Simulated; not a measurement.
# RbTaO3, PBE: a self-consistent calculation at fixed positions

Program: an electronic-structure code (development build), plane waves with its own PAW datasets. The cell is disordered. It was generated, and needn't be a real material.

## Input

Lengths are in Å, energies in eV and positions fractional. Keys for the starting density, mixing and convergence are left out.

```yaml
crystal:
  lattice:
    - [4.445621, -0.860821, 0.625328]
    - [-0.134306, 3.941873, -0.047524]
    - [-0.217794, 0.333168, 4.289494]
  atoms:
    - { symbol: Rb, position: [0.382932, 0.479725, 0.116474] }
    - { symbol: Ta, position: [0.897571, 0.046772, 0.730489] }
    - { symbol: O, position: [0.451166, 0.05414, 0.555817] }
    - { symbol: O, position: [0.196625, 0.689726, 0.616688] }
    - { symbol: O, position: [0.861891, 0.476313, 0.378491] }
kpoints:
  mp_grid: { grid: [4, 5, 4], shift: [0.0, 0.0, 0.0] }
magnetization:
  spin_polarized: false
scf:
  occupations: { method: gaussian, width: 0.2984 }
  lower_state_search: "off"
hamiltonian:
  pseudopotentials: { kind: paw }
  xc: pbe
basis:
  ecutwfc: 420
```

## Result

- Free energy: -14894.0782 eV per cell, -2978.8156 eV per atom (its zero depends on the PAW datasets)
- Energy extrapolated to zero smearing: -14893.9742 eV per cell
- Valence electrons: 40
- k-points at the start of the run: 42
- Spin: not polarised

Electrons near each atom are the smooth valence density's integral over a sphere (radii in Å: Rb 1.40, Ta 1.40, O 0.95). The spheres may overlap, only waves up to 11 Å⁻¹ are summed, and the values aren't ionic charges.

| Atom | Electrons |
|---|---|
| Rb 1 | 7.66 |
| Ta 2 | 10.81 |
| O 3 | 5.53 |
| O 4 | 5.56 |
| O 5 | 5.48 |

Long-wave Fourier components of the smooth valence density, as the integral over the cell of the density times exp(-iG·r), in electrons:

| h k l | d, Å | Re | Im |
|---|---|---|---|
| 1 0 0 | 4.438 | 2.85 | -1.07 |
| 0 0 1 | 4.281 | -9.18 | 6.27 |
| 0 1 0 | 3.831 | 0.20 | -0.92 |
| 1 -1 0 | 3.297 | -3.79 | 2.84 |
| 1 0 1 | 3.230 | -2.75 | 4.31 |
| 0 1 1 | 2.985 | -4.52 | 10.9 |
| 1 0 -1 | 2.951 | -2.08 | -5.28 |
| 0 1 -1 | 2.741 | -1.80 | -12.3 |
| 1 -1 -1 | 2.621 | 13.9 | 5.25 |
| 1 1 0 | 2.619 | 4.26 | 3.99 |
| 1 -1 1 | 2.604 | 5.45 | 4.70 |
| 1 1 1 | 2.354 | -0.52 | 6.77 |
| 2 0 0 | 2.219 | 1.09 | 9.64 |
| 2 -1 0 | 2.145 | 0.36 | 4.35 |

This state isn't known to be the ground state.
